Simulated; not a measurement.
# S8Tl4Au2P2, r2SCAN: a self-consistent calculation at fixed positions

Program: an electronic-structure code (development build), plane waves with its own PAW datasets. The cell is strained, with displaced atoms. It was generated, and needn't be a real material.

## Input

Lengths are in Å, energies in eV and positions fractional. Keys for the starting density, mixing and convergence are left out.

```yaml
crystal:
  lattice:
    - [6.395265, 0.049225, -0.030936]
    - [0.050825, 6.997371, 0.092324]
    - [-0.653517, 0.122288, 9.079851]
  atoms:
    - { symbol: S, position: [0.889587, 0.492356, 0.233901] }
    - { symbol: S, position: [0.115589, 0.998771, 0.764228] }
    - { symbol: S, position: [0.115859, 0.50466, 0.77144] }
    - { symbol: S, position: [0.882011, 0.004257, 0.229504] }
    - { symbol: Tl, position: [0.420618, 0.249912, 0.155744] }
    - { symbol: Tl, position: [0.575413, 0.753987, 0.842407] }
    - { symbol: S, position: [0.299537, 0.241924, 0.506258] }
    - { symbol: S, position: [0.685899, 0.754463, 0.489742] }
    - { symbol: Au, position: [0.999868, 0.499553, 0.000178] }
    - { symbol: Au, position: [0.994413, 0.004004, 0.999834] }
    - { symbol: P, position: [0.27895, 0.254931, 0.721142] }
    - { symbol: P, position: [0.7139, 0.748289, 0.2682] }
    - { symbol: Tl, position: [0.794359, 0.244301, 0.538679] }
    - { symbol: Tl, position: [0.200078, 0.754017, 0.448632] }
    - { symbol: S, position: [0.569575, 0.248497, 0.847872] }
    - { symbol: S, position: [0.432884, 0.759202, 0.155025] }
kpoints:
  mp_grid: { grid: [3, 3, 2], shift: [0.5, 0.5, 0.0] }
magnetization:
  spin_polarized: false
scf:
  occupations: { method: fermi_dirac }
  lower_state_search: "off"
hamiltonian:
  pseudopotentials: { kind: paw }
  xc: r2scan
basis:
  ecutwfc: 500
```

## Result

- Free energy: -80932.9690 eV per cell, -5058.3106 eV per atom (its zero depends on the PAW datasets)
- Energy extrapolated to zero smearing: -80932.9690 eV per cell
- Valence electrons: 148
- k-points at the start of the run: 10
- Spin: not polarised

Electrons near each atom are the smooth valence density's integral over a sphere (radii in Å: S 1.32, Tl 1.40, Au 1.40, P 1.39). The spheres may overlap, only waves up to 11 Å⁻¹ are summed, and the values aren't ionic charges.

| Atom | Electrons |
|---|---|
| S 1 | 5.47 |
| S 2 | 5.46 |
| S 3 | 5.53 |
| S 4 | 5.51 |
| Tl 5 | 11.12 |
| Tl 6 | 11.12 |
| S 7 | 5.49 |
| S 8 | 5.42 |
| Au 9 | 17.97 |
| Au 10 | 17.95 |
| P 11 | 5.43 |
| P 12 | 5.43 |
| Tl 13 | 11.15 |
| Tl 14 | 11.15 |
| S 15 | 5.35 |
| S 16 | 5.46 |

Long-wave Fourier components of the smooth valence density, as the integral over the cell of the density times exp(-iG·r), in electrons:

| h k l | d, Å | Re | Im |
|---|---|---|---|
| 0 0 1 | 9.074 | 22.5 | -1.05 |
| 0 1 0 | 6.995 | 1.57 | -0.67 |
| 1 0 0 | 6.376 | 21.5 | 0.30 |
| 0 1 1 | 5.614 | 2.62 | -0.19 |
| 0 1 -1 | 5.468 | -3.94 | -0.26 |
| 1 0 -1 | 5.417 | 13.9 | 0.79 |
| 1 0 1 | 5.038 | 18.5 | 0.27 |
| 1 1 0 | 4.752 | -1.23 | -0.07 |
| 1 -1 0 | 4.673 | 0.10 | 1.62 |
| 0 0 2 | 4.537 | 22.6 | 1.04 |
| 1 -1 -1 | 4.287 | 18.6 | 0.34 |
| 1 1 -1 | 4.279 | -18.9 | 0.74 |
| 1 1 1 | 4.144 | -4.47 | 0.13 |
| 1 -1 1 | 4.034 | 3.20 | 1.57 |

This state isn't known to be the ground state.
